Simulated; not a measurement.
# O2Sb4Ba4Mn4, a composed functional: a self-consistent calculation at fixed positions

Program: an electronic-structure code (development build), plane waves with its own PAW datasets. The cell is strained, with displaced atoms. It was generated, and needn't be a real material.

## Input

Lengths are in Å, energies in eV and positions fractional. Keys for the starting density, mixing and convergence are left out.

```yaml
crystal:
  lattice:
    - [4.666303, -0.099171, -0.053567]
    - [-2.419036, 4.067017, 0.036569]
    - [-0.227915, 0.048078, 19.987694]
  atoms:
    - { symbol: O, position: [0.378785, 0.682014, 0.752329] }
    - { symbol: O, position: [0.713212, 0.39358, 0.247895] }
    - { symbol: Sb, position: [0.379801, 0.686008, 0.381557] }
    - { symbol: Sb, position: [0.637086, 0.271859, 0.886035] }
    - { symbol: Sb, position: [0.308277, 0.711334, 0.111554] }
    - { symbol: Sb, position: [0.70923, 0.376326, 0.617432] }
    - { symbol: Ba, position: [0.000854, 0.99242, 0.240506] }
    - { symbol: Ba, position: [0.943303, 0.98616, 0.759686] }
    - { symbol: Ba, position: [0.01589, 0.018352, 0.002032] }
    - { symbol: Ba, position: [0.982708, 0.001588, 0.507666] }
    - { symbol: Mn, position: [0.361323, 0.68772, 0.642773] }
    - { symbol: Mn, position: [0.664588, 0.334347, 0.158328] }
    - { symbol: Mn, position: [0.372964, 0.687518, 0.847042] }
    - { symbol: Mn, position: [0.669361, 0.328789, 0.340872] }
kpoints:
  mp_grid: { grid: [5, 5, 1], shift: [0.5, 0.0, 0.0] }
magnetization:
  spin_polarized: true
scf:
  occupations: { method: fermi_dirac }
hamiltonian:
  pseudopotentials: { kind: paw }
  xc:
    exchange: { pbe: { weight: 1.0, kappa: 1.051, mu: 0.2114 } }
    correlation: { pbe: 1.0 }
basis:
  ecutwfc: 420
```

## Result

- Free energy: -66442.5234 eV per cell, -4745.8945 eV per atom (its zero depends on the PAW datasets)
- Energy extrapolated to zero smearing: -66442.4655 eV per cell
- Valence electrons: 172
- k-points at the start of the run: 13
- Spin: collinear
- Total spin moment of the cell: about 0.0 μB

Electrons near each atom are the smooth valence density's integral over a sphere (radii in Å: O 0.95, Sb 1.40, Ba 1.40, Mn 1.40). The spheres may overlap, only waves up to 11 Å⁻¹ are summed, and the values aren't ionic charges. The spin moments are the program's own, from other spheres that don't overlap.

| Atom | Electrons | Spin moment, μB |
|---|---|---|
| O 1 | 5.71 | -0.05 |
| O 2 | 5.78 | 0.02 |
| Sb 3 | 13.20 | 0.02 |
| Sb 4 | 13.29 | -0.01 |
| Sb 5 | 13.26 | 0.01 |
| Sb 6 | 13.29 | 0.00 |
| Ba 7 | 7.47 | 0.01 |
| Ba 8 | 7.53 | -0.01 |
| Ba 9 | 7.38 | 0.00 |
| Ba 10 | 7.37 | 0.01 |
| Mn 11 | 14.07 | 3.71 |
| Mn 12 | 14.60 | 3.14 |
| Mn 13 | 14.45 | -3.30 |
| Mn 14 | 14.35 | -3.31 |

Long-wave Fourier components of the smooth valence density, as its integral over the cell times exp(-iG·r), in electrons:

| h k l | d, Å | Re | Im |
|---|---|---|---|
| 0 0 1 | 19.984 | 1.29 | -0.72 |
| 0 0 2 | 9.992 | -24.8 | -1.52 |
| 0 0 3 | 6.661 | -1.94 | 5.98 |
| 0 0 4 | 4.996 | -49.4 | -5.57 |
| 1 -1 0 | 4.108 | -31.2 | 1.96 |
| 1 -1 -1 | 4.042 | 19.0 | -5.52 |
| 0 1 0 | 4.015 | -22.3 | 5.01 |
| 1 -1 1 | 4.007 | -26.7 | -0.47 |
| 0 0 5 | 3.997 | 5.88 | 0.03 |
| 1 0 0 | 3.959 | -34.1 | 7.43 |
| 0 1 1 | 3.939 | -10.8 | 0.23 |
| 0 1 -1 | 3.933 | 23.4 | -5.72 |
| 1 0 -1 | 3.897 | -14.0 | 0.13 |
| 1 0 1 | 3.871 | 13.8 | -8.12 |

This state isn't known to be the ground state.
